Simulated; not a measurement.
# Hf4Si4Pd4, PBE: a self-consistent calculation at fixed positions

Program: an electronic-structure code (development build), plane waves with its own PAW datasets. The cell is strained, with displaced atoms. It was generated, and needn't be a real material.

## Input

Lengths are in Å, energies in eV and positions fractional. Keys for the starting density, mixing and convergence are left out.

```yaml
crystal:
  lattice:
    - [6.312107, -0.009622, 0.025424]
    - [-0.005673, 3.678496, -0.034783]
    - [0.029275, -0.067922, 7.531737]
  atoms:
    - { symbol: Hf, position: [0.035841, 0.319348, 0.194541] }
    - { symbol: Hf, position: [0.462527, 0.763326, 0.683694] }
    - { symbol: Hf, position: [0.522758, 0.283589, 0.304664] }
    - { symbol: Hf, position: [0.998183, 0.737907, 0.829797] }
    - { symbol: Si, position: [0.763554, 0.208882, 0.636786] }
    - { symbol: Si, position: [0.730039, 0.7553, 0.129088] }
    - { symbol: Si, position: [0.272517, 0.210515, 0.824914] }
    - { symbol: Si, position: [0.236671, 0.690847, 0.383577] }
    - { symbol: Pd, position: [0.145754, 0.266228, 0.558018] }
    - { symbol: Pd, position: [0.351814, 0.776805, 0.038661] }
    - { symbol: Pd, position: [0.657838, 0.205865, 0.916767] }
    - { symbol: Pd, position: [0.854796, 0.762245, 0.450067] }
kpoints:
  mp_grid: { grid: [3, 5, 3], shift: [0.0, 0.5, 0.0] }
magnetization:
  spin_polarized: false
scf:
  occupations: { method: fermi_dirac }
  lower_state_search: "off"
hamiltonian:
  pseudopotentials: { kind: paw }
  xc: pbe
basis:
  ecutwfc: 420
```

## Result

- Free energy: -93325.2458 eV per cell, -7777.1038 eV per atom (its zero depends on the PAW datasets)
- Energy extrapolated to zero smearing: -93325.1862 eV per cell
- Valence electrons: 192
- k-points at the start of the run: 23
- Spin: not polarised

Electrons near each atom are the smooth valence density's integral over a sphere (radii in Å: Hf 1.40, Si 1.40, Pd 1.40). The spheres may overlap, only waves up to 11 Å⁻¹ are summed, and the values aren't ionic charges.

| Atom | Electrons |
|---|---|
| Hf 1 | 24.26 |
| Hf 2 | 24.52 |
| Hf 3 | 24.23 |
| Hf 4 | 24.30 |
| Si 5 | 4.31 |
| Si 6 | 4.02 |
| Si 7 | 4.64 |
| Si 8 | 4.49 |
| Pd 9 | 18.10 |
| Pd 10 | 17.75 |
| Pd 11 | 17.89 |
| Pd 12 | 17.82 |

Long-wave Fourier components of the smooth valence density, as the integral over the cell of the density times exp(-iG·r), in electrons:

| h k l | d, Å | Re | Im |
|---|---|---|---|
| 0 0 1 | 7.531 | 0.30 | 3.81 |
| 1 0 0 | 6.312 | 1.21 | -6.58 |
| 1 0 1 | 4.856 | 1.96 | -2.26 |
| 1 0 -1 | 4.819 | -2.06 | 0.83 |
| 0 0 2 | 3.765 | -16.1 | 5.92 |
| 0 1 0 | 3.678 | -6.40 | 2.57 |
| 0 1 -1 | 3.329 | 47.5 | -9.41 |
| 0 1 1 | 3.281 | -41.2 | 15.9 |
| 1 0 2 | 3.245 | -23.7 | 4.10 |
| 1 0 -2 | 3.223 | 32.4 | -1.41 |
| 1 -1 0 | 3.182 | -12.9 | 2.97 |
| 1 1 0 | 3.174 | -6.83 | 5.57 |
| 2 0 0 | 3.156 | 47.9 | -3.73 |
| 1 -1 1 | 2.952 | -35.4 | -9.86 |

This state isn't known to be the ground state.
